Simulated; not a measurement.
# O8TaCs3, PBE: a self-consistent calculation at fixed positions

Program: an electronic-structure code (development build), plane waves with its own PAW datasets. The cell is a known structure type with other elements put in, at an estimated volume. It was generated, and needn't be a real material.

## Input

Lengths are in Å, energies in eV and positions fractional. Keys for the starting density, mixing and convergence are left out.

```yaml
crystal:
  lattice:
    - [-3.602567, 3.602567, 4.117949]
    - [3.602567, -3.602567, 4.117949]
    - [3.602567, 3.602567, -4.117949]
  atoms:
    - { symbol: O, position: [0.339, 0.339, 0.272] }
    - { symbol: O, position: [0.661, 0.933, 0.0] }
    - { symbol: O, position: [0.067, 0.067, 0.728] }
    - { symbol: O, position: [0.933, 0.661, 0.0] }
    - { symbol: Ta, position: [0.0, 0.0, 0.0] }
    - { symbol: Cs, position: [0.5, 0.5, 0.0] }
    - { symbol: O, position: [0.272, 0.272, 0.428] }
    - { symbol: O, position: [0.728, 0.156, 0.0] }
    - { symbol: O, position: [0.844, 0.844, 0.572] }
    - { symbol: O, position: [0.156, 0.728, 0.0] }
    - { symbol: Cs, position: [0.75, 0.25, 0.5] }
    - { symbol: Cs, position: [0.25, 0.75, 0.5] }
kpoints:
  mp_grid: { grid: [4, 4, 4], shift: [0.0, 0.0, 0.0] }
magnetization:
  spin_polarized: false
scf:
  occupations: { method: fermi_dirac }
  lower_state_search: "off"
hamiltonian:
  pseudopotentials: { kind: paw }
  xc: pbe
basis:
  ecutwfc: 420
```

## Result

- Free energy: -31478.8664 eV per cell, -2623.2389 eV per atom (its zero depends on the PAW datasets)
- Energy extrapolated to zero smearing: -31478.8664 eV per cell
- Valence electrons: 88
- k-points at the start of the run: 13
- Spin: not polarised

Electrons near each atom are the smooth valence density's integral over a sphere (radii in Å: O 0.95, Ta 1.40, Cs 1.40). The spheres may overlap, only waves up to 11 Å⁻¹ are summed, and the values aren't ionic charges.

| Atom | Electrons |
|---|---|
| O 1 | 5.72 |
| O 2 | 5.72 |
| O 3 | 5.72 |
| O 4 | 5.72 |
| Ta 5 | 11.05 |
| Cs 6 | 6.74 |
| O 7 | 5.68 |
| O 8 | 5.68 |
| O 9 | 5.68 |
| O 10 | 5.68 |
| Cs 11 | 6.75 |
| Cs 12 | 6.75 |

Long-wave Fourier components of the smooth valence density, as its integral over the cell times exp(-iG·r), in electrons:

| h k l | d, Å | Re | Im |
|---|---|---|---|
| 0 1 0 | 5.423 | 12.5 | 0.00 |
| 0 1 -1 | 5.423 | 12.5 | 0.00 |
| 1 0 0 | 5.423 | 12.5 | 0.00 |
| 1 0 -1 | 5.423 | 12.5 | 0.00 |
| 0 0 1 | 5.095 | 14.1 | 0.00 |
| 1 -1 0 | 5.095 | 14.1 | 0.00 |
| 1 1 -1 | 4.118 | 1.83 | 0.00 |
| 1 -1 1 | 3.603 | -0.02 | 0.00 |
| 1 -1 -1 | 3.603 | -0.02 | 0.00 |
| 0 2 -1 | 3.203 | 11.1 | -17.1 |
| 1 1 0 | 3.203 | 11.1 | 17.1 |
| 1 1 -2 | 3.203 | 11.1 | 17.1 |
| 2 0 -1 | 3.203 | 11.1 | -17.1 |
| 1 0 1 | 3.001 | -0.29 | 15.1 |

This state isn't known to be the ground state.
